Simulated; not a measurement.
# MnF2, a composed functional: a self-consistent calculation at fixed positions

Program: an electronic-structure code (development build), plane waves with its own PAW datasets. The cell is a known structure type with other elements put in, at an estimated volume. It was generated, and needn't be a real material.

## Input

Lengths are in Å, energies in eV and positions fractional. Keys for the starting density, mixing and convergence are left out.

```yaml
crystal:
  lattice:
    - [0.0, 2.511872, 2.511872]
    - [2.511872, 0.0, 2.511872]
    - [2.511872, 2.511872, 0.0]
  atoms:
    - { symbol: Mn, position: [0.0, 0.0, 0.0], spin: 4.5 }
    - { symbol: F, position: [0.25, 0.25, 0.25] }
    - { symbol: F, position: [0.75, 0.75, 0.75] }
kpoints:
  mp_grid: { grid: [4, 4, 4], shift: [0, 0, 0] }
magnetization:
  spin_polarized: true
scf:
  occupations: { method: fermi_dirac }
hamiltonian:
  pseudopotentials: { kind: paw }
  xc: { preset: r2scan0, exx: 0.095 }
basis:
  ecutwfc: 500
```

## Result

The hybrid ran on the mesh above. Its free energy and density were then corrected to a 6×6×6 mesh, by adding the change that an r2SCAN run showed between the two meshes.

- Free energy: -5525.6380 eV per cell, -1841.8793 eV per atom (its zero depends on the PAW datasets)
- Valence electrons: 29
- k-points at the start of the run: 8
- Spin: collinear
- Total spin moment of the cell: about 5.0 μB

Electrons near each atom are the smooth valence density's integral over a sphere (radii in Å: Mn 1.40, F 0.96). The spheres may overlap, only waves up to 11 Å⁻¹ are summed, and the values aren't ionic charges. The spin moments are the program's own, from other spheres that don't overlap.

| Atom | Electrons | Spin moment, μB |
|---|---|---|
| Mn 1 | 14.07 | 4.35 |
| F 2 | 6.81 | 0.10 |
| F 3 | 6.81 | 0.10 |

Long-wave Fourier components of the smooth valence density, as its integral over the cell times exp(-iG·r), in electrons:

| h k l | d, Å | Re | Im |
|---|---|---|---|
| 0 0 1 | 2.901 | 10.2 | 0.00 |
| 0 1 0 | 2.901 | 10.2 | 0.00 |
| 1 0 0 | 2.901 | 10.2 | 0.00 |
| 1 1 1 | 2.901 | 10.2 | 0.00 |
| 0 1 1 | 2.512 | -0.67 | 0.00 |
| 1 0 1 | 2.512 | -0.67 | 0.00 |
| 1 1 0 | 2.512 | -0.67 | 0.00 |
| 0 1 -1 | 1.776 | 13.7 | 0.00 |
| 1 0 -1 | 1.776 | 13.7 | 0.00 |
| 1 1 2 | 1.776 | 13.7 | 0.00 |
| 1 -1 0 | 1.776 | 13.7 | 0.00 |
| 1 2 1 | 1.776 | 13.7 | 0.00 |
| 2 1 1 | 1.776 | 13.7 | 0.00 |
| 0 1 2 | 1.515 | 5.44 | 0.00 |

This state isn't known to be the ground state.
